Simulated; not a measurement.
# Ce4Ir8Si4, PBE: a self-consistent calculation at fixed positions

Program: an electronic-structure code (development build), plane waves with its own PAW datasets. The cell is strained, with displaced atoms. It was generated, and needn't be a real material.

## Input

Lengths are in Å, energies in eV and positions fractional. Keys for the starting density, mixing and convergence are left out.

```yaml
crystal:
  lattice:
    - [0.090674, 4.095772, -0.021666]
    - [4.104131, 0.090674, 0.007783]
    - [2.063545, 2.187475, -17.105491]
  atoms:
    - { symbol: Ce, position: [0.461163, 0.220014, 0.608772] }
    - { symbol: Ce, position: [0.146786, 0.377677, 0.10382] }
    - { symbol: Ce, position: [0.453778, 0.812025, 0.395961] }
    - { symbol: Ce, position: [0.869305, 0.597677, 0.901511] }
    - { symbol: Ir, position: [0.920804, 0.097866, 0.741345] }
    - { symbol: Ir, position: [0.036046, 0.900599, 0.246029] }
    - { symbol: Ir, position: [0.598071, 0.39596, 0.24585] }
    - { symbol: Ir, position: [0.406222, 0.621329, 0.747439] }
    - { symbol: Ir, position: [0.273299, 0.023963, 0.968358] }
    - { symbol: Ir, position: [0.056671, 0.294403, 0.451675] }
    - { symbol: Ir, position: [0.711682, 0.988788, 0.046933] }
    - { symbol: Ir, position: [0.020458, 0.738054, 0.540993] }
    - { symbol: Si, position: [0.292984, 0.123009, 0.817291] }
    - { symbol: Si, position: [0.147193, 0.318633, 0.316557] }
    - { symbol: Si, position: [0.628953, 0.906253, 0.175141] }
    - { symbol: Si, position: [0.895349, 0.585043, 0.678754] }
kpoints:
  mp_grid: { grid: [5, 5, 1], shift: [0.5, 0.5, 0.5] }
magnetization:
  spin_polarized: false
scf:
  occupations: { method: fermi_dirac }
  lower_state_search: "off"
hamiltonian:
  pseudopotentials: { kind: paw }
  xc: pbe
basis:
  ecutwfc: 420
```

## Result

- Free energy: -124338.0143 eV per cell, -7771.1259 eV per atom (its zero depends on the PAW datasets)
- Energy extrapolated to zero smearing: -124337.6830 eV per cell
- Valence electrons: 200
- k-points at the start of the run: 13
- Spin: not polarised

Electrons near each atom are the smooth valence density's integral over a sphere (radii in Å: Ce 1.40, Ir 1.40, Si 1.40). The spheres may overlap, only waves up to 11 Å⁻¹ are summed, and the values aren't ionic charges.

| Atom | Electrons |
|---|---|
| Ce 1 | 9.42 |
| Ce 2 | 9.50 |
| Ce 3 | 9.55 |
| Ce 4 | 9.38 |
| Ir 5 | 16.49 |
| Ir 6 | 16.38 |
| Ir 7 | 16.48 |
| Ir 8 | 16.39 |
| Ir 9 | 16.25 |
| Ir 10 | 16.28 |
| Ir 11 | 16.47 |
| Ir 12 | 16.17 |
| Si 13 | 4.26 |
| Si 14 | 4.61 |
| Si 15 | 4.67 |
| Si 16 | 4.64 |

Long-wave Fourier components of the smooth valence density, as its integral over the cell times exp(-iG·r), in electrons:

| h k l | d, Å | Re | Im |
|---|---|---|---|
| 0 0 1 | 17.098 | 0.49 | -2.33 |
| 0 0 2 | 8.549 | -6.32 | -5.99 |
| 0 0 3 | 5.699 | 4.37 | -4.51 |
| 0 0 4 | 4.274 | 49.6 | 6.01 |
| 0 1 0 | 4.074 | 15.9 | -1.82 |
| 0 1 1 | 4.070 | 13.7 | -3.07 |
| 1 0 1 | 4.069 | -8.25 | 7.69 |
| 1 0 0 | 4.058 | 18.5 | -7.86 |
| 1 0 2 | 3.865 | 21.4 | -7.96 |
| 0 1 -1 | 3.864 | 23.8 | -0.06 |
| 0 1 2 | 3.854 | 11.3 | -3.26 |
| 1 0 -1 | 3.838 | -17.4 | 7.64 |
| 1 0 3 | 3.529 | -21.2 | 3.45 |
| 0 1 -2 | 3.524 | 15.3 | 3.02 |

This state isn't known to be the ground state.
